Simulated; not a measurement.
# In3B4, r2SCAN: a self-consistent calculation at fixed positions

Program: an electronic-structure code (development build), plane waves with its own PAW datasets. The cell is a known structure type with other elements put in, at an estimated volume. It was generated, and needn't be a real material.

## Input

Lengths are in Å, energies in eV and positions fractional. Keys for the starting density, mixing and convergence are left out.

```yaml
crystal:
  lattice:
    - [0.0, 0.0, 3.533816]
    - [3.574517, 0.0, 0.0]
    - [1.787259, 7.79307, -1.766908]
  atoms:
    - { symbol: In, position: [0.1861, 0.8139, 0.3722] }
    - { symbol: In, position: [0.8139, 0.1861, 0.6278] }
    - { symbol: B, position: [0.3607, 0.6393, 0.7214] }
    - { symbol: B, position: [0.6393, 0.3607, 0.2786] }
    - { symbol: In, position: [0.5, 0.0, 0.0] }
    - { symbol: B, position: [0.9351, 0.5649, 0.8702] }
    - { symbol: B, position: [0.0649, 0.4351, 0.1298] }
kpoints:
  mp_grid: { grid: [5, 5, 3], shift: [0.0, 0.5, 0.5] }
magnetization:
  spin_polarized: false
scf:
  occupations: { method: fermi_dirac }
  lower_state_search: "off"
hamiltonian:
  pseudopotentials: { kind: paw }
  xc: r2scan
basis:
  ecutwfc: 500
```

## Result

- Free energy: -17454.8259 eV per cell, -2493.5466 eV per atom (its zero depends on the PAW datasets)
- Energy extrapolated to zero smearing: -17454.7878 eV per cell
- Valence electrons: 51
- k-points at the start of the run: 38
- Spin: not polarised

Electrons near each atom are the smooth valence density's integral over a sphere (radii in Å: In 1.40, B 1.15). The spheres may overlap, only waves up to 11 Å⁻¹ are summed, and the values aren't ionic charges.

| Atom | Electrons |
|---|---|
| In 1 | 11.51 |
| In 2 | 11.51 |
| B 3 | 2.53 |
| B 4 | 2.53 |
| In 5 | 11.44 |
| B 6 | 2.58 |
| B 7 | 2.58 |

Long-wave Fourier components of the smooth valence density, as its integral over the cell times exp(-iG·r), in electrons:

| h k l | d, Å | Re | Im |
|---|---|---|---|
| 0 0 1 | 7.793 | -1.90 | 0.00 |
| 0 0 2 | 3.897 | 4.75 | 0.00 |
| 0 1 1 | 3.484 | 9.97 | 0.00 |
| 0 1 0 | 3.484 | 9.97 | 0.00 |
| 1 0 0 | 3.446 | -0.94 | 0.00 |
| 1 0 -1 | 3.446 | -0.94 | 0.00 |
| 0 1 2 | 2.945 | -5.06 | 0.00 |
| 0 1 -1 | 2.945 | -5.06 | 0.00 |
| 1 0 1 | 2.922 | -17.9 | 0.00 |
| 1 0 -2 | 2.922 | -17.9 | 0.00 |
| 0 0 3 | 2.598 | 15.9 | 0.00 |
| 1 1 0 | 2.513 | 6.38 | 0.00 |
| 1 -1 -1 | 2.513 | 6.39 | 0.00 |
| 1 1 1 | 2.392 | -15.8 | 0.00 |

This state isn't known to be the ground state.
